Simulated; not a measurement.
# PZr6, r2SCAN: a self-consistent calculation at fixed positions

Program: an electronic-structure code (development build), plane waves with its own PAW datasets. The system is an isolated atom, molecule or cluster in a periodic box.

## Input

Lengths are in Å, energies in eV and positions fractional. Keys for the starting density, mixing and convergence are left out.

```yaml
crystal:
  lattice:
    - [13.851237, 0.0, 0.0]
    - [0.0, 14.772071, 0.0]
    - [0.0, 0.0, 14.082849]
  atoms:
    - { symbol: P, position: [0.504919583, 0.498617948, 0.508835671] }
    - { symbol: Zr, position: [0.434791546, 0.333917893, 0.501846828] }
    - { symbol: Zr, position: [0.621078308, 0.457867016, 0.350260007] }
    - { symbol: Zr, position: [0.356116834, 0.55245067, 0.387732267] }
    - { symbol: Zr, position: [0.643883166, 0.44472616, 0.620871363] }
    - { symbol: Zr, position: [0.396104518, 0.5332319, 0.649739993] }
    - { symbol: Zr, position: [0.571971875, 0.666082107, 0.507414766] }
kpoints:
  mp_grid: { grid: [1, 1, 1], shift: [0.0, 0.0, 0.0] }
magnetization:
  spin_polarized: false
scf:
  occupations: { method: gaussian, width: 0.1636 }
  lower_state_search: "off"
hamiltonian:
  pseudopotentials: { kind: paw }
  xc: r2scan
basis:
  ecutwfc: 500
```

## Result

- Free energy: -25906.4415 eV per cell, -3700.9202 eV per atom (its zero depends on the PAW datasets)
- Energy extrapolated to zero smearing: -25906.3479 eV per cell
- Valence electrons: 77
- k-points at the start of the run: 1
- Spin: not polarised

Electrons near each atom are the smooth valence density's integral over a sphere (radii in Å: P 1.39, Zr 1.40). The spheres may overlap, only waves up to 11 Å⁻¹ are summed, and the values aren't ionic charges.

| Atom | Electrons |
|---|---|
| P 1 | 4.79 |
| Zr 2 | 9.73 |
| Zr 3 | 9.66 |
| Zr 4 | 9.67 |
| Zr 5 | 9.74 |
| Zr 6 | 9.77 |
| Zr 7 | 9.72 |

Long-wave Fourier components of the smooth valence density, as its integral over the cell times exp(-iG·r), in electrons:

| h k l | d, Å | Re | Im |
|---|---|---|---|
| 0 1 0 | 14.772 | -60.8 | -0.86 |
| 0 0 1 | 14.083 | -58.6 | 1.35 |
| 1 0 0 | 13.851 | -57.5 | 1.55 |
| 0 1 1 | 10.193 | 44.8 | -0.64 |
| 0 1 -1 | 10.193 | 44.1 | 1.47 |
| 1 1 0 | 10.104 | 45.4 | -0.50 |
| 1 -1 0 | 10.104 | 43.3 | -1.72 |
| 1 0 1 | 9.875 | 44.5 | -2.52 |
| 1 0 -1 | 9.875 | 44.9 | 0.95 |
| 1 1 1 | 8.210 | -31.3 | 1.03 |
| 1 1 -1 | 8.210 | -31.7 | -0.83 |
| 1 -1 1 | 8.210 | -34.8 | 2.77 |
| 1 -1 -1 | 8.210 | -33.8 | -1.11 |
| 0 2 0 | 7.386 | 28.7 | 1.39 |

This state isn't known to be the ground state.
